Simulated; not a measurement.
# Cd4Te4Zn2, r2SCAN: a self-consistent calculation at fixed positions

Program: an electronic-structure code (development build), plane waves with its own PAW datasets. The cell is a known structure type with other elements put in, at an estimated volume, with no exact symmetry. It was generated, and needn't be a real material.

## Input

Lengths are in Å, energies in eV and positions fractional. Keys for the starting density, mixing and convergence are left out.

```yaml
crystal:
  lattice:
    - [-0.29992032, 0.03078364, 6.62807455]
    - [7.3294087, 0.13570739, -0.33453733]
    - [3.94416843, 6.81718783, -3.44853876]
  atoms:
    - { symbol: Cd, position: [0.190216, 0.165032, 0.32028] }
    - { symbol: Cd, position: [0.889771, 0.833867, 0.726101] }
    - { symbol: Cd, position: [0.348315, 0.467811, 0.723103] }
    - { symbol: Cd, position: [0.700924, 0.527078, 0.281129] }
    - { symbol: Te, position: [0.911012, 0.27996, 0.790019] }
    - { symbol: Te, position: [0.105095, 0.692847, 0.208102] }
    - { symbol: Te, position: [0.611032, 0.086873, 0.209004] }
    - { symbol: Te, position: [0.453304, 0.888583, 0.831986] }
    - { symbol: Zn, position: [0.256552, 0.004779, 0.990176] }
    - { symbol: Zn, position: [0.798394, 0.03369, 0.987619] }
kpoints:
  mp_grid: { grid: [3, 3, 3], shift: [0.5, 0.0, 0.5] }
magnetization:
  spin_polarized: false
scf:
  occupations: { method: fermi_dirac, width: 0.0409 }
  lower_state_search: "off"
hamiltonian:
  pseudopotentials: { kind: paw }
  xc: r2scan
basis:
  ecutwfc: 500
```

## Result

- Free energy: -67701.6665 eV per cell, -6770.1666 eV per atom (its zero depends on the PAW datasets)
- Energy extrapolated to zero smearing: -67701.6542 eV per cell
- Valence electrons: 168
- k-points at the start of the run: 14
- Spin: not polarised

Electrons near each atom are the smooth valence density's integral over a sphere (radii in Å: Cd 1.40, Te 1.40, Zn 1.40). The spheres may overlap, only waves up to 11 Å⁻¹ are summed, and the values aren't ionic charges.

| Atom | Electrons |
|---|---|
| Cd 1 | 18.51 |
| Cd 2 | 18.52 |
| Cd 3 | 18.53 |
| Cd 4 | 18.49 |
| Te 5 | 14.40 |
| Te 6 | 14.15 |
| Te 7 | 14.08 |
| Te 8 | 14.13 |
| Zn 9 | 11.42 |
| Zn 10 | 11.77 |

Long-wave Fourier components of the smooth valence density, as its integral over the cell times exp(-iG·r), in electrons:

| h k l | d, Å | Re | Im |
|---|---|---|---|
| 0 0 1 | 6.761 | 22.6 | 1.84 |
| 0 1 1 | 6.531 | 17.5 | 6.42 |
| 0 1 0 | 6.325 | 19.4 | -2.01 |
| 1 0 0 | 5.965 | 6.09 | 0.45 |
| 1 0 -1 | 5.908 | -4.07 | 1.41 |
| 1 -1 -1 | 5.138 | 14.9 | -2.89 |
| 1 1 0 | 4.692 | -2.29 | 2.42 |
| 1 -1 -2 | 4.126 | -8.31 | -1.08 |
| 1 -1 0 | 4.056 | 9.87 | -2.35 |
| 1 1 1 | 3.916 | -10.8 | 9.94 |
| 0 1 2 | 3.903 | 41.0 | 5.25 |
| 1 1 -1 | 3.796 | 20.6 | -8.74 |
| 0 1 -1 | 3.771 | 34.8 | 1.62 |
| 1 0 1 | 3.744 | -0.80 | 5.61 |

This state isn't known to be the ground state.
